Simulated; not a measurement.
# MgSi2Pd2, r2SCAN: a self-consistent calculation at fixed positions

Program: an electronic-structure code (development build), plane waves with its own PAW datasets. The cell is a known structure type with other elements put in, then strained and with its atoms displaced. It was generated, and needn't be a real material.

## Input

Lengths are in Å, energies in eV and positions fractional. Keys for the starting density, mixing and convergence are left out.

```yaml
crystal:
  lattice:
    - [0.028244, 3.862596, 0.071123]
    - [4.004244, 0.028244, 0.004918]
    - [2.010075, 1.856206, -4.922536]
  atoms:
    - { symbol: Mg, position: [0.97504, 0.90578, 0.065191] }
    - { symbol: Si, position: [0.381161, 0.399931, 0.231572] }
    - { symbol: Si, position: [0.605117, 0.660195, 0.795378] }
    - { symbol: Pd, position: [0.748435, 0.285053, 0.492832] }
    - { symbol: Pd, position: [0.364363, 0.770639, 0.470639] }
kpoints:
  mp_grid: { grid: [5, 5, 4], shift: [0.0, 0.0, 0.5] }
magnetization:
  spin_polarized: false
scf:
  occupations: { method: methfessel_paxton, width: 0.0738 }
  lower_state_search: "off"
hamiltonian:
  pseudopotentials: { kind: paw }
  xc: r2scan
basis:
  ecutwfc: 500
```

## Result

- Free energy: -17176.8114 eV per cell, -3435.3623 eV per atom (its zero depends on the PAW datasets)
- Energy extrapolated to zero smearing: -17176.8115 eV per cell
- Valence electrons: 54
- k-points at the start of the run: 50
- Spin: not polarised

Electrons near each atom are the smooth valence density's integral over a sphere (radii in Å: Mg 1.40, Si 1.40, Pd 1.40). The spheres may overlap, only waves up to 11 Å⁻¹ are summed, and the values aren't ionic charges.

| Atom | Electrons |
|---|---|
| Mg 1 | 9.01 |
| Si 2 | 4.21 |
| Si 3 | 3.88 |
| Pd 4 | 17.84 |
| Pd 5 | 17.90 |

Long-wave Fourier components of the smooth valence density, as its integral over the cell times exp(-iG·r), in electrons:

| h k l | d, Å | Re | Im |
|---|---|---|---|
| 0 0 1 | 4.958 | -21.3 | -6.99 |
| 0 1 0 | 3.715 | 2.77 | 5.04 |
| 0 1 1 | 3.710 | 7.76 | 2.07 |
| 1 0 0 | 3.643 | -4.00 | 4.42 |
| 1 0 1 | 3.554 | 12.2 | -3.60 |
| 1 1 1 | 2.799 | -11.4 | 10.5 |
| 1 -1 0 | 2.759 | -11.9 | 1.10 |
| 1 0 -1 | 2.557 | 13.5 | -0.24 |
| 0 1 -1 | 2.552 | 3.57 | 5.61 |
| 0 1 2 | 2.546 | 2.97 | -1.78 |
| 0 0 2 | 2.479 | 22.3 | -0.18 |
| 1 1 0 | 2.467 | 20.6 | -4.89 |
| 1 0 2 | 2.467 | 1.07 | -3.47 |
| 1 -1 -1 | 2.437 | 22.9 | -5.02 |

This state isn't known to be the ground state.
